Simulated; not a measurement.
# H8N4Li4, PBE: a self-consistent calculation at fixed positions

Program: an electronic-structure code (development build), plane waves with its own PAW datasets. The cell matches entry 1535838 of the Crystallography Open Database, at 1.019 times its volume per atom.

## Input

Lengths are in Å, energies in eV and positions fractional. Keys for the starting density, mixing and convergence are left out.

```yaml
crystal:
  lattice:
    - [0.0, 5.068721, 0.0]
    - [5.068721, 0.0, 0.0]
    - [2.53436, 2.53436, -5.17237]
  atoms:
    - { symbol: H, position: [0.482, 0.509, 0.76] }
    - { symbol: H, position: [0.491, 0.242, 0.24] }
    - { symbol: H, position: [0.758, 0.731, 0.76] }
    - { symbol: H, position: [0.269, 0.518, 0.24] }
    - { symbol: "N", position: [0.36, 0.3432, 0.7704] }
    - { symbol: "N", position: [0.6568, 0.1304, 0.2296] }
    - { symbol: "N", position: [0.8696, 0.8864, 0.7704] }
    - { symbol: "N", position: [0.1136, 0.64, 0.2296] }
    - { symbol: Li, position: [0.0, 0.0, 0.0] }
    - { symbol: Li, position: [0.75, 0.25, 0.5] }
    - { symbol: Li, position: [0.5042, 0.0042, 0.9916] }
    - { symbol: Li, position: [0.9958, 0.4958, 0.0084] }
    - { symbol: H, position: [0.299, 0.421, 0.628] }
    - { symbol: H, position: [0.579, 0.927, 0.372] }
    - { symbol: H, position: [0.073, 0.951, 0.628] }
    - { symbol: H, position: [0.049, 0.701, 0.372] }
kpoints:
  mp_grid: { grid: [4, 4, 4], shift: [0.0, 0.0, 0.5] }
magnetization:
  spin_polarized: false
scf:
  occupations: { method: fermi_dirac }
  lower_state_search: "off"
hamiltonian:
  pseudopotentials: { kind: paw }
  xc: pbe
basis:
  ecutwfc: 420
```

## Result

- Free energy: -2489.5626 eV per cell, -155.5977 eV per atom (its zero depends on the PAW datasets)
- Energy extrapolated to zero smearing: -2489.5626 eV per cell
- Valence electrons: 40
- k-points at the start of the run: 12
- Spin: not polarised

Electrons near each atom are the smooth valence density's integral over a sphere (radii in Å: H 0.66, N 1.02, Li 1.40). The spheres may overlap, only waves up to 11 Å⁻¹ are summed, and the values aren't ionic charges.

| Atom | Electrons |
|---|---|
| H 1 | 0.99 |
| H 2 | 0.99 |
| H 3 | 0.99 |
| H 4 | 0.99 |
| N 5 | 5.31 |
| N 6 | 5.31 |
| N 7 | 5.31 |
| N 8 | 5.31 |
| Li 9 | 3.35 |
| Li 10 | 2.94 |
| Li 11 | 3.14 |
| Li 12 | 3.14 |
| H 13 | 1.01 |
| H 14 | 1.01 |
| H 15 | 1.01 |
| H 16 | 1.01 |

Long-wave Fourier components of the smooth valence density, as its integral over the cell times exp(-iG·r), in electrons:

| h k l | d, Å | Re | Im |
|---|---|---|---|
| 0 0 1 | 5.172 | 5.29 | 0.00 |
| 0 1 0 | 4.552 | 2.46 | -2.09 |
| 0 1 1 | 4.552 | 2.46 | 2.09 |
| 1 0 0 | 4.552 | 2.46 | 2.09 |
| 1 0 1 | 4.552 | 2.46 | -2.09 |
| 1 -1 0 | 3.584 | -2.83 | 0.00 |
| 1 1 1 | 3.584 | -2.83 | 0.00 |
| 1 1 0 | 2.946 | -0.03 | 16.0 |
| 1 1 2 | 2.946 | -0.03 | -16.0 |
| 1 -1 1 | 2.946 | -0.03 | 16.0 |
| 1 -1 -1 | 2.946 | -0.03 | -16.0 |
| 0 1 2 | 2.851 | 1.43 | -0.82 |
| 0 1 -1 | 2.851 | 1.43 | 0.82 |
| 1 0 2 | 2.851 | 1.43 | 0.82 |

This state isn't known to be the ground state.
